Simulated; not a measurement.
# Se4Ta2, PBE: a self-consistent calculation at fixed positions

Program: an electronic-structure code (development build), plane waves with its own PAW datasets. The cell is a known structure type with other elements put in, then strained and with its atoms displaced. It was generated, and needn't be a real material.

## Input

Lengths are in Å, energies in eV and positions fractional. Keys for the starting density, mixing and convergence are left out.

```yaml
crystal:
  lattice:
    - [1.820437, 3.140484, 3.4e-05]
    - [-1.714167, 3.079129, -0.0046]
    - [0.025255, -0.014364, 19.346958]
  atoms:
    - { symbol: Se, position: [0.001353, 0.992519, 0.167922] }
    - { symbol: Se, position: [0.976631, 0.978739, 0.336398] }
    - { symbol: Se, position: [0.00522, 0.995296, 0.663201] }
    - { symbol: Se, position: [0.00841, 0.996005, 0.829416] }
    - { symbol: Ta, position: [0.68572, 0.667578, 0.249297] }
    - { symbol: Ta, position: [0.301313, 0.355291, 0.75313] }
kpoints:
  mp_grid: { grid: [6, 6, 1], shift: [0.0, 0.0, 0.5] }
magnetization:
  spin_polarized: false
scf:
  occupations: { method: fermi_dirac }
  lower_state_search: "off"
hamiltonian:
  pseudopotentials: { kind: paw }
  xc: pbe
basis:
  ecutwfc: 420
```

## Result

- Free energy: -41745.2057 eV per cell, -6957.5343 eV per atom (its zero depends on the PAW datasets)
- Energy extrapolated to zero smearing: -41745.1309 eV per cell
- Valence electrons: 90
- k-points at the start of the run: 20
- Spin: not polarised

Electrons near each atom are the smooth valence density's integral over a sphere (radii in Å: Se 1.40, Ta 1.40). The spheres may overlap, only waves up to 11 Å⁻¹ are summed, and the values aren't ionic charges.

| Atom | Electrons |
|---|---|
| Se 1 | 15.18 |
| Se 2 | 15.10 |
| Se 3 | 15.05 |
| Se 4 | 15.29 |
| Ta 5 | 11.14 |
| Ta 6 | 11.20 |

Long-wave Fourier components of the smooth valence density, as its integral over the cell times exp(-iG·r), in electrons:

| h k l | d, Å | Re | Im |
|---|---|---|---|
| 0 0 1 | 19.347 | -0.71 | 0.11 |
| 0 0 2 | 9.673 | -54.3 | 0.04 |
| 0 0 3 | 6.449 | -0.78 | -0.60 |
| 0 0 4 | 4.837 | -8.13 | -1.06 |
| 0 0 5 | 3.869 | 4.95 | 0.50 |
| 0 0 6 | 3.224 | 31.1 | 1.94 |
| 1 0 0 | 3.118 | 39.7 | 0.38 |
| 1 1 0 | 3.108 | 36.3 | 3.43 |
| 1 0 1 | 3.079 | 14.0 | -0.41 |
| 1 0 -1 | 3.078 | -15.4 | -1.74 |
| 1 1 -1 | 3.070 | 7.03 | -2.20 |
| 1 1 1 | 3.068 | -8.16 | -0.62 |
| 0 1 0 | 3.027 | 36.4 | 3.10 |
| 0 1 -1 | 2.992 | -12.6 | 0.02 |

This state isn't known to be the ground state.
